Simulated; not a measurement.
# Ba2Sb2Li2, PBE: a self-consistent calculation at fixed positions

Program: an electronic-structure code (development build), plane waves with its own PAW datasets. The cell matches entry 2200086 of the Crystallography Open Database, at 0.970 times its volume per atom.

## Input

Lengths are in Å, energies in eV and positions fractional. Keys for the starting density, mixing and convergence are left out.

```yaml
crystal:
  lattice:
    - [4.848818, 0.0, 0.0]
    - [-2.424409, 4.199204, 0.0]
    - [0.0, 0.0, 8.923123]
  atoms:
    - { symbol: Ba, position: [0.0, 0.0, 0.0] }
    - { symbol: Ba, position: [0.0, 0.0, 0.5] }
    - { symbol: Sb, position: [0.6667, 0.3333, 0.25] }
    - { symbol: Sb, position: [0.3334, 0.6667, 0.75] }
    - { symbol: Li, position: [0.3333, 0.6667, 0.25] }
    - { symbol: Li, position: [0.6666, 0.3333, 0.75] }
kpoints:
  mp_grid: { grid: [4, 4, 2], shift: [0.0, 0.0, 0.5] }
magnetization:
  spin_polarized: false
scf:
  occupations: { method: fermi_dirac }
  lower_state_search: "off"
hamiltonian:
  pseudopotentials: { kind: paw }
  xc: pbe
basis:
  ecutwfc: 420
```

## Result

- Free energy: -25283.1486 eV per cell, -4213.8581 eV per atom (its zero depends on the PAW datasets)
- Energy extrapolated to zero smearing: -25283.1474 eV per cell
- Valence electrons: 56
- k-points at the start of the run: 7
- Spin: not polarised

Electrons near each atom are the smooth valence density's integral over a sphere (radii in Å: Ba 1.40, Sb 1.40, Li 1.40). The spheres may overlap, only waves up to 11 Å⁻¹ are summed, and the values aren't ionic charges.

| Atom | Electrons |
|---|---|
| Ba 1 | 7.37 |
| Ba 2 | 7.37 |
| Sb 3 | 13.23 |
| Sb 4 | 13.23 |
| Li 5 | 2.69 |
| Li 6 | 2.69 |

Long-wave Fourier components of the smooth valence density, as its integral over the cell times exp(-iG·r), in electrons:

| h k l | d, Å | Re | Im |
|---|---|---|---|
| 0 0 2 | 4.462 | -16.3 | 0.00 |
| 0 1 0 | 4.199 | -2.55 | 0.00 |
| 1 0 0 | 4.199 | -2.56 | 0.00 |
| 1 -1 0 | 4.199 | -2.56 | 0.00 |
| 0 1 1 | 3.800 | -14.9 | 0.00 |
| 0 1 -1 | 3.800 | 14.9 | 0.00 |
| 1 0 1 | 3.800 | 14.9 | -0.01 |
| 1 0 -1 | 3.800 | -14.9 | 0.01 |
| 1 -1 1 | 3.800 | -14.9 | 0.01 |
| 1 -1 -1 | 3.800 | 14.9 | -0.01 |
| 0 1 2 | 3.058 | 18.0 | 0.00 |
| 0 1 -2 | 3.058 | 18.0 | 0.00 |
| 1 0 2 | 3.058 | 18.0 | 0.00 |
| 1 0 -2 | 3.058 | 18.0 | 0.00 |

This state isn't known to be the ground state.
